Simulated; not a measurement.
# Si4Ru3Er2, r2SCAN: a self-consistent calculation at fixed positions

Program: an electronic-structure code (development build), plane waves with its own PAW datasets. The cell is a crystal's, with a point defect. It was generated, and needn't be a real material.

## Input

Lengths are in Å, energies in eV and positions fractional. Keys for the starting density, mixing and convergence are left out.

```yaml
crystal:
  lattice:
    - [-2.029347, 6.084669, 4.945496]
    - [4.056094, -0.000442, -0.000523]
    - [2.028464, 2.024948, -4.941827]
  atoms:
    - { symbol: Si, position: [0.181041, 0.364279, 0.414682] }
    - { symbol: Si, position: [0.675196, 0.38232, 0.91533] }
    - { symbol: Si, position: [0.310104, 0.62112, 0.066622] }
    - { symbol: Si, position: [0.821148, 0.634408, 0.575785] }
    - { symbol: Ru, position: [0.87594, 0.278629, 0.35707] }
    - { symbol: Ru, position: [0.119549, 0.721317, 0.637638] }
    - { symbol: Ru, position: [0.622534, 0.775442, 0.116998] }
    - { symbol: Er, position: [0.99504, 0.020771, 0.026148] }
    - { symbol: Er, position: [0.487885, 0.97074, 0.49592] }
kpoints:
  mp_grid: { grid: [3, 5, 4], shift: [0.0, 0.5, 0.5] }
magnetization:
  spin_polarized: false
scf:
  occupations: { method: gaussian, width: 0.0628 }
  lower_state_search: standard
hamiltonian:
  pseudopotentials: { kind: paw }
  xc: r2scan
basis:
  ecutwfc: 500
```

## Result

- Free energy: -44426.7070 eV per cell, -4936.3008 eV per atom (its zero depends on the PAW datasets)
- Energy extrapolated to zero smearing: -44426.6500 eV per cell
- Valence electrons: 108
- k-points at the start of the run: 30
- Spin: not polarised

Electrons near each atom are the smooth valence density's integral over a sphere (radii in Å: Si 1.40, Ru 1.40, Er 1.40). The spheres may overlap, only waves up to 11 Å⁻¹ are summed, and the values aren't ionic charges.

| Atom | Electrons |
|---|---|
| Si 1 | 3.80 |
| Si 2 | 3.77 |
| Si 3 | 3.61 |
| Si 4 | 3.95 |
| Ru 5 | 15.47 |
| Ru 6 | 15.44 |
| Ru 7 | 15.40 |
| Er 8 | 20.01 |
| Er 9 | 19.94 |

Long-wave Fourier components of the smooth valence density, as its integral over the cell times exp(-iG·r), in electrons:

| h k l | d, Å | Re | Im |
|---|---|---|---|
| 1 0 0 | 7.505 | 10.8 | 9.45 |
| 0 0 1 | 5.112 | -7.17 | -12.6 |
| 1 0 -1 | 4.942 | -2.50 | 5.01 |
| 1 -1 -1 | 3.753 | 26.5 | 14.6 |
| 2 0 0 | 3.753 | 29.4 | -8.15 |
| 0 1 0 | 3.752 | 25.2 | 12.2 |
| 1 0 1 | 3.750 | 28.0 | 10.7 |
| 1 -1 0 | 3.568 | -11.6 | 13.2 |
| 0 1 1 | 3.568 | -6.44 | -1.38 |
| 2 0 -1 | 3.555 | -10.2 | -6.81 |
| 2 -1 -1 | 3.179 | 8.00 | -1.59 |
| 1 1 0 | 3.178 | 3.30 | -11.2 |
| 2 -1 0 | 2.868 | 4.14 | 0.10 |
| 1 1 1 | 2.867 | 3.07 | 0.82 |

This state isn't known to be the ground state.
